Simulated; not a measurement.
# PRhTa, r2SCAN: a self-consistent calculation at fixed positions

Program: an electronic-structure code (development build), plane waves with its own PAW datasets. The cell is disordered. It was generated, and needn't be a real material.

## Input

Lengths are in Å, energies in eV and positions fractional. Keys for the starting density, mixing and convergence are left out.

```yaml
crystal:
  lattice:
    - [3.518995, 0.637513, 0.08738]
    - [0.038534, 4.151175, 0.196557]
    - [0.58396, 0.410894, 3.830042]
  atoms:
    - { symbol: P, position: [0.905391, 0.708289, 0.840486] }
    - { symbol: Rh, position: [0.207506, 0.093115, 0.068192] }
    - { symbol: Ta, position: [0.544525, 0.45992, 0.446216] }
kpoints:
  mp_grid: { grid: [5, 5, 5], shift: [0.5, 0.0, 0.5] }
magnetization:
  spin_polarized: false
scf:
  occupations: { method: cold, width: 0.0289 }
  lower_state_search: "off"
hamiltonian:
  pseudopotentials: { kind: paw }
  xc: r2scan
basis:
  ecutwfc: 500
```

## Result

- Free energy: -17118.8154 eV per cell, -5706.2718 eV per atom (its zero depends on the PAW datasets)
- Energy extrapolated to zero smearing: -17118.8154 eV per cell
- Valence electrons: 35
- k-points at the start of the run: 63
- Spin: not polarised

Electrons near each atom are the smooth valence density's integral over a sphere (radii in Å: P 1.39, Rh 1.40, Ta 1.40). The spheres may overlap, only waves up to 11 Å⁻¹ are summed, and the values aren't ionic charges.

| Atom | Electrons |
|---|---|
| P 1 | 4.68 |
| Rh 2 | 16.24 |
| Ta 3 | 10.91 |

Long-wave Fourier components of the smooth valence density, as its integral over the cell times exp(-iG·r), in electrons:

| h k l | d, Å | Re | Im |
|---|---|---|---|
| 0 1 0 | 4.051 | 1.81 | -6.63 |
| 0 0 1 | 3.796 | 5.19 | -5.76 |
| 1 0 0 | 3.464 | -2.17 | -8.18 |
| 0 1 1 | 2.956 | 9.21 | -5.03 |
| 1 1 0 | 2.876 | 1.63 | -9.00 |
| 1 0 1 | 2.801 | 4.30 | -8.09 |
| 0 1 -1 | 2.616 | 15.5 | -1.04 |
| 1 1 1 | 2.590 | -12.6 | -8.79 |
| 1 -1 0 | 2.442 | 11.1 | -9.17 |
| 1 0 -1 | 2.370 | 9.84 | -9.42 |
| 1 -1 1 | 2.096 | -0.31 | -5.88 |
| 1 1 -1 | 2.079 | -2.54 | -5.30 |
| 0 2 0 | 2.026 | 5.47 | -4.82 |
| 1 -1 -1 | 2.014 | 4.00 | 0.42 |

This state isn't known to be the ground state.
